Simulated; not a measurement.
# F6ZrPd, PBE +U with spin-orbit coupling: a self-consistent calculation at fixed positions

Program: an electronic-structure code (development build), plane waves with its own PAW datasets. The cell is a known structure type with other elements put in, at an estimated volume. It was generated, and needn't be a real material.

## Input

Lengths are in Å, energies in eV and positions fractional. Keys for the starting density, mixing and convergence are left out.

```yaml
crystal:
  lattice:
    - [0.0, 4.094948, 4.094948]
    - [4.094948, 0.0, 4.094948]
    - [4.094948, 4.094948, 0.0]
  atoms:
    - { symbol: F, position: [0.24575, 0.75425, 0.24575] }
    - { symbol: F, position: [0.24575, 0.75425, 0.75425] }
    - { symbol: F, position: [0.75425, 0.24575, 0.75425] }
    - { symbol: F, position: [0.75425, 0.24575, 0.24575] }
    - { symbol: F, position: [0.24575, 0.24575, 0.75425] }
    - { symbol: F, position: [0.75425, 0.75425, 0.24575] }
    - { symbol: Zr, position: [0.0, 0.0, 0.0] }
    - { symbol: Pd, position: [0.5, 0.5, 0.5], spin: 1, spin_axis: [0.70711, 0.70711, 0.0] }
kpoints:
  mp_grid: { grid: [4, 4, 4], shift: [0.0, 0.0, 0.0] }
magnetization:
  noncollinear: true
  spin_orbit: true
scf:
  occupations: { method: gaussian, width: 0.0123 }
hamiltonian:
  pseudopotentials: { kind: paw_fr }
  xc: pbe
  hubbard:
    projectors: all-electron-ortho-atomic
    sites: [{ species: Pd, l: d, u_eff: 2.12 }]
basis:
  ecutwfc: 420
```

## Result

- Free energy: -16014.2054 eV per cell, -2001.7757 eV per atom (its zero depends on the PAW datasets)
- Energy extrapolated to zero smearing: -16014.2054 eV per cell
- Valence electrons: 72
- k-points at the start of the run: 18
- Spin: spinor wavefunctions
- Total spin moment of the cell: about (1.4, 1.4, 0.0) μB

Electrons near each atom are the smooth valence density's integral over a sphere (radii in Å: F 0.96, Zr 1.40, Pd 1.40). The spheres may overlap, only waves up to 11 Å⁻¹ are summed, and the values aren't ionic charges. The spin moments are the program's own, under a smooth weight round each atom that overlaps its neighbours', so an atom can show some of a neighbour's spin and they needn't add up to the total.

| Atom | Electrons | Spin moment (x, y, z), μB |
|---|---|---|
| F 1 | 6.75 | 0.08, 0.08, 0.00 |
| F 2 | 6.75 | 0.08, 0.08, 0.00 |
| F 3 | 6.75 | 0.08, 0.08, 0.00 |
| F 4 | 6.75 | 0.08, 0.08, 0.00 |
| F 5 | 6.75 | 0.08, 0.08, 0.00 |
| F 6 | 6.75 | 0.08, 0.08, 0.00 |
| Zr 7 | 10.47 | 0.04, 0.04, 0.00 |
| Pd 8 | 17.16 | 1.01, 1.01, 0.00 |

Eigenvalues of the Hubbard occupation matrices (spin and orbital together):

- Pd 8 4d: 0.22 0.22 0.98 0.98 0.99 0.99 0.99 0.99 0.99 0.99

Long-wave Fourier components of the smooth valence density, as the integral over the cell of the density times exp(-iG·r), in electrons:

| h k l | d, Å | Re | Im |
|---|---|---|---|
| 0 0 1 | 4.728 | -5.24 | 0.00 |
| 0 1 0 | 4.728 | -5.24 | 0.00 |
| 1 0 0 | 4.728 | -5.24 | 0.00 |
| 1 1 1 | 4.728 | -5.24 | 0.00 |
| 0 1 1 | 4.095 | 33.7 | 0.00 |
| 1 0 1 | 4.095 | 33.7 | 0.00 |
| 1 1 0 | 4.095 | 33.7 | 0.00 |
| 0 1 -1 | 2.896 | 6.00 | 0.00 |
| 1 0 -1 | 2.896 | 6.00 | 0.00 |
| 1 1 2 | 2.896 | 6.00 | 0.00 |
| 1 2 1 | 2.896 | 6.00 | 0.00 |
| 1 -1 0 | 2.896 | 6.00 | 0.00 |
| 2 1 1 | 2.896 | 6.00 | 0.00 |
| 0 1 2 | 2.469 | -5.37 | 0.00 |

This state isn't known to be the ground state.
